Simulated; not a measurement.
# KMgF3, PBE: a self-consistent calculation at fixed positions

Program: an electronic-structure code (development build), plane waves with its own PAW datasets. The cell is strained, with displaced atoms. It was generated, and needn't be a real material.

## Input

Lengths are in Å, energies in eV and positions fractional. Keys for the starting density, mixing and convergence are left out.

```yaml
crystal:
  lattice:
    - [4.017467, 0.056419, -0.073414]
    - [0.056419, 3.983909, 0.006306]
    - [-0.073414, 0.006306, 4.120723]
  atoms:
    - { symbol: K, position: [0.525833, 0.501114, 0.512457] }
    - { symbol: Mg, position: [0.019952, 0.969546, 0.002254] }
    - { symbol: F, position: [0.503674, 0.008102, 0.995753] }
    - { symbol: F, position: [0.001199, 0.507067, 0.974342] }
    - { symbol: F, position: [0.992199, 0.977066, 0.496956] }
kpoints:
  mp_grid: { grid: [5, 5, 5], shift: [0.0, 0.0, 0.0] }
magnetization:
  spin_polarized: false
scf:
  occupations: { method: gaussian, width: 0.0318 }
  lower_state_search: "off"
hamiltonian:
  pseudopotentials: { kind: paw }
  xc: pbe
basis:
  ecutwfc: 420
```

## Result

- Free energy: -5894.5501 eV per cell, -1178.9100 eV per atom (its zero depends on the PAW datasets)
- Energy extrapolated to zero smearing: -5894.5501 eV per cell
- Valence electrons: 40
- k-points at the start of the run: 63
- Spin: not polarised

Electrons near each atom are the smooth valence density's integral over a sphere (radii in Å: K 1.40, Mg 1.40, F 0.96). The spheres may overlap, only waves up to 11 Å⁻¹ are summed, and the values aren't ionic charges.

| Atom | Electrons |
|---|---|
| K 1 | 7.85 |
| Mg 2 | 9.83 |
| F 3 | 6.75 |
| F 4 | 6.77 |
| F 5 | 6.74 |

Long-wave Fourier components of the smooth valence density, as its integral over the cell times exp(-iG·r), in electrons:

| h k l | d, Å | Re | Im |
|---|---|---|---|
| 0 0 1 | 4.119 | 7.77 | 1.45 |
| 1 0 0 | 4.014 | 7.83 | 0.43 |
| 0 1 0 | 3.983 | 7.60 | 2.40 |
| 1 0 -1 | 2.928 | 6.33 | -2.01 |
| 0 1 1 | 2.869 | 6.35 | -0.82 |
| 1 1 0 | 2.868 | 6.20 | 1.38 |
| 0 1 -1 | 2.857 | 6.34 | 1.79 |
| 1 0 1 | 2.824 | 6.07 | -1.67 |
| 1 -1 0 | 2.788 | 5.83 | -3.75 |
| 1 1 -1 | 2.380 | -11.6 | 1.54 |
| 1 -1 -1 | 2.339 | -11.7 | -0.51 |
| 1 1 1 | 2.329 | -11.2 | -0.01 |
| 1 -1 1 | 2.280 | -11.3 | -2.01 |
| 0 0 2 | 2.059 | 21.2 | 1.05 |

This state isn't known to be the ground state.
